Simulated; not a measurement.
# LiRhF6, PBE: a self-consistent calculation at fixed positions

Program: an electronic-structure code (development build), plane waves with its own PAW datasets. The cell is strained, with displaced atoms. It was generated, and needn't be a real material.

## Input

Lengths are in Å, energies in eV and positions fractional. Keys for the starting density, mixing and convergence are left out.

```yaml
crystal:
  lattice:
    - [2.475902, 4.367621, -0.06753]
    - [-2.594683, 4.436199, -0.077556]
    - [0.04862, -3.01002, 4.52997]
  atoms:
    - { symbol: Li, position: [0.493642, 0.488867, 0.495444] }
    - { symbol: Rh, position: [0.003325, 0.990432, 0.987313] }
    - { symbol: F, position: [0.242274, 0.873604, 0.746793] }
    - { symbol: F, position: [0.630547, 0.238816, 0.755633] }
    - { symbol: F, position: [0.8893, 0.633745, 0.746201] }
    - { symbol: F, position: [0.768595, 0.116613, 0.246876] }
    - { symbol: F, position: [0.370576, 0.756944, 0.243682] }
    - { symbol: F, position: [0.102052, 0.379792, 0.240898] }
kpoints:
  mp_grid: { grid: [5, 4, 4], shift: [0.0, 0.0, 0.5] }
magnetization:
  spin_polarized: false
scf:
  occupations: { method: fermi_dirac }
  lower_state_search: "off"
hamiltonian:
  pseudopotentials: { kind: paw }
  xc: pbe
basis:
  ecutwfc: 420
```

## Result

- Free energy: -11455.5844 eV per cell, -1431.9480 eV per atom (its zero depends on the PAW datasets)
- Energy extrapolated to zero smearing: -11455.4269 eV per cell
- Valence electrons: 62
- k-points at the start of the run: 40
- Spin: not polarised

Electrons near each atom are the smooth valence density's integral over a sphere (radii in Å: Li 1.40, Rh 1.40, F 0.96). The spheres may overlap, only waves up to 11 Å⁻¹ are summed, and the values aren't ionic charges.

| Atom | Electrons |
|---|---|
| Li 1 | 3.43 |
| Rh 2 | 17.05 |
| F 3 | 6.67 |
| F 4 | 6.66 |
| F 5 | 6.69 |
| F 6 | 6.64 |
| F 7 | 6.64 |
| F 8 | 6.65 |

Long-wave Fourier components of the smooth valence density, as the integral over the cell of the density times exp(-iG·r), in electrons:

| h k l | d, Å | Re | Im |
|---|---|---|---|
| 0 0 1 | 4.480 | 11.6 | 0.93 |
| 1 1 -1 | 4.222 | 13.1 | -0.52 |
| 0 1 0 | 4.195 | 11.6 | 1.24 |
| 1 0 0 | 4.115 | 12.7 | -0.10 |
| 0 1 -1 | 3.741 | 18.7 | -0.90 |
| 1 0 -1 | 3.670 | 17.7 | -0.65 |
| 1 1 0 | 3.626 | 18.9 | 0.92 |
| 1 1 -2 | 2.714 | 7.16 | -1.74 |
| 0 1 1 | 2.655 | 6.68 | 1.31 |
| 1 0 1 | 2.640 | 7.28 | 0.12 |
| 1 2 -1 | 2.569 | -2.73 | 1.10 |
| 1 -1 0 | 2.535 | -4.05 | -0.31 |
| 2 1 -1 | 2.509 | -2.70 | 0.27 |
| 0 1 -2 | 2.320 | 5.16 | -1.58 |

This state isn't known to be the ground state.
